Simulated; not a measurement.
# ZnS, PBE: a self-consistent calculation at fixed positions

Program: an electronic-structure code (development build), plane waves with its own PAW datasets. The cell is a known structure type with other elements put in, at an estimated volume. It was generated, and needn't be a real material.

## Input

Lengths are in Å, energies in eV and positions fractional. Keys for the starting density, mixing and convergence are left out.

```yaml
crystal:
  lattice:
    - [3.425288, 0.0, 0.0]
    - [0.0, 3.425288, 0.0]
    - [0.0, 0.0, 3.425288]
  atoms:
    - { symbol: Zn, position: [0.5, 0.5, 0.5] }
    - { symbol: S, position: [0.0, 0.0, 0.0] }
kpoints:
  mp_grid: { grid: [5, 5, 5], shift: [0.0, 0.0, 0.0] }
magnetization:
  spin_polarized: false
scf:
  occupations: { method: fermi_dirac }
  lower_state_search: "off"
hamiltonian:
  pseudopotentials: { kind: paw }
  xc: pbe
basis:
  ecutwfc: 420
```

## Result

- Free energy: -4220.5019 eV per cell, -2110.2509 eV per atom (its zero depends on the PAW datasets)
- Energy extrapolated to zero smearing: -4220.4648 eV per cell
- Valence electrons: 18
- k-points at the start of the run: 10
- Spin: not polarised

Electrons near each atom are the smooth valence density's integral over a sphere (radii in Å: Zn 1.40, S 1.32). The spheres may overlap, only waves up to 11 Å⁻¹ are summed, and the values aren't ionic charges.

| Atom | Electrons |
|---|---|
| Zn 1 | 10.70 |
| S 2 | 5.03 |

Long-wave Fourier components of the smooth valence density, as its integral over the cell times exp(-iG·r), in electrons:

| h k l | d, Å | Re | Im |
|---|---|---|---|
| 0 0 1 | 3.425 | -5.74 | 0.00 |
| 0 1 0 | 3.425 | -5.74 | 0.00 |
| 1 0 0 | 3.425 | -5.74 | 0.00 |
| 0 1 1 | 2.422 | 8.95 | 0.00 |
| 0 1 -1 | 2.422 | 8.95 | 0.00 |
| 1 0 1 | 2.422 | 8.95 | 0.00 |
| 1 0 -1 | 2.422 | 8.95 | 0.00 |
| 1 1 0 | 2.422 | 8.95 | 0.00 |
| 1 -1 0 | 2.422 | 8.95 | 0.00 |
| 1 1 1 | 1.978 | -5.67 | 0.00 |
| 1 1 -1 | 1.978 | -5.67 | 0.00 |
| 1 -1 1 | 1.978 | -5.67 | 0.00 |
| 1 -1 -1 | 1.978 | -5.67 | 0.00 |
| 0 0 2 | 1.713 | 5.89 | 0.00 |

This state isn't known to be the ground state.
